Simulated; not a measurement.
# Sb2EuMn2, HSE06: a self-consistent calculation at fixed positions

Program: an electronic-structure code (development build), plane waves with its own PAW datasets. The cell is a known structure type with other elements put in, then strained and with its atoms displaced. It was generated, and needn't be a real material.

## Input

Lengths are in Å, energies in eV and positions fractional. Keys for the starting density, mixing and convergence are left out.

```yaml
crystal:
  lattice:
    - [2.195469, 3.836774, 0.02008]
    - [-2.227246, 3.85512, 0.05109]
    - [-0.052261, 0.06925, 7.396462]
  atoms:
    - { symbol: Sb, position: [0.368416, 0.38883, 0.266113] }
    - { symbol: Sb, position: [0.644388, 0.740765, 0.732421] }
    - { symbol: Eu, position: [0.091729, 0.937657, 0.965949], spin: 7.0 }
    - { symbol: Mn, position: [0.376654, 0.300013, 0.621639], spin: -4.5 }
    - { symbol: Mn, position: [0.634116, 0.730609, 0.374254], spin: 4.5 }
kpoints:
  mp_grid: { grid: [3, 3, 1], shift: [0, 0, 0] }
magnetization:
  spin_polarized: true
scf:
  occupations: { method: gaussian, width: 0.0649 }
hamiltonian:
  pseudopotentials: { kind: paw }
  xc: hse06
basis:
  ecutwfc: 420
```

## Result

The hybrid ran on the mesh above. Its free energy and density were then corrected to a 5×5×3 mesh, by adding the change that a PBE run showed between the two meshes.

- Free energy: -29543.7066 eV per cell, -5908.7413 eV per atom (its zero depends on the PAW datasets)
- Valence electrons: 77
- k-points at the start of the run: 5
- Spin: collinear
- Total spin moment of the cell: about 6.7 μB

Electrons near each atom are the smooth valence density's integral over a sphere (radii in Å: Sb 1.40, Eu 1.40, Mn 1.40). The spheres may overlap, only waves up to 11 Å⁻¹ are summed, and the values aren't ionic charges. The spin moments are the program's own, from other spheres that don't overlap.

| Atom | Electrons | Spin moment, μB |
|---|---|---|
| Sb 1 | 13.43 | -0.04 |
| Sb 2 | 13.61 | -0.02 |
| Eu 3 | 14.95 | 6.82 |
| Mn 4 | 14.27 | -3.96 |
| Mn 5 | 14.14 | 4.14 |

Long-wave Fourier components of the smooth valence density, as its integral over the cell times exp(-iG·r), in electrons:

| h k l | d, Å | Re | Im |
|---|---|---|---|
| 0 0 1 | 7.395 | -7.91 | 2.94 |
| 0 1 0 | 3.847 | -2.96 | 8.84 |
| 1 1 0 | 3.845 | -8.96 | 3.17 |
| 1 0 0 | 3.820 | -20.2 | -5.28 |
| 0 0 2 | 3.697 | -9.64 | 4.61 |
| 0 1 1 | 3.443 | 12.1 | 11.3 |
| 1 1 1 | 3.438 | 24.0 | -7.41 |
| 1 0 -1 | 3.398 | 23.6 | -8.35 |
| 1 0 1 | 3.390 | 18.6 | -3.84 |
| 1 1 -1 | 3.386 | 15.8 | 0.28 |
| 0 1 -1 | 3.383 | 15.8 | -4.21 |
| 0 1 2 | 2.695 | -3.41 | 3.86 |
| 1 1 2 | 2.690 | 27.1 | -0.70 |
| 1 0 -2 | 2.661 | 25.8 | -8.54 |

This state isn't known to be the ground state.
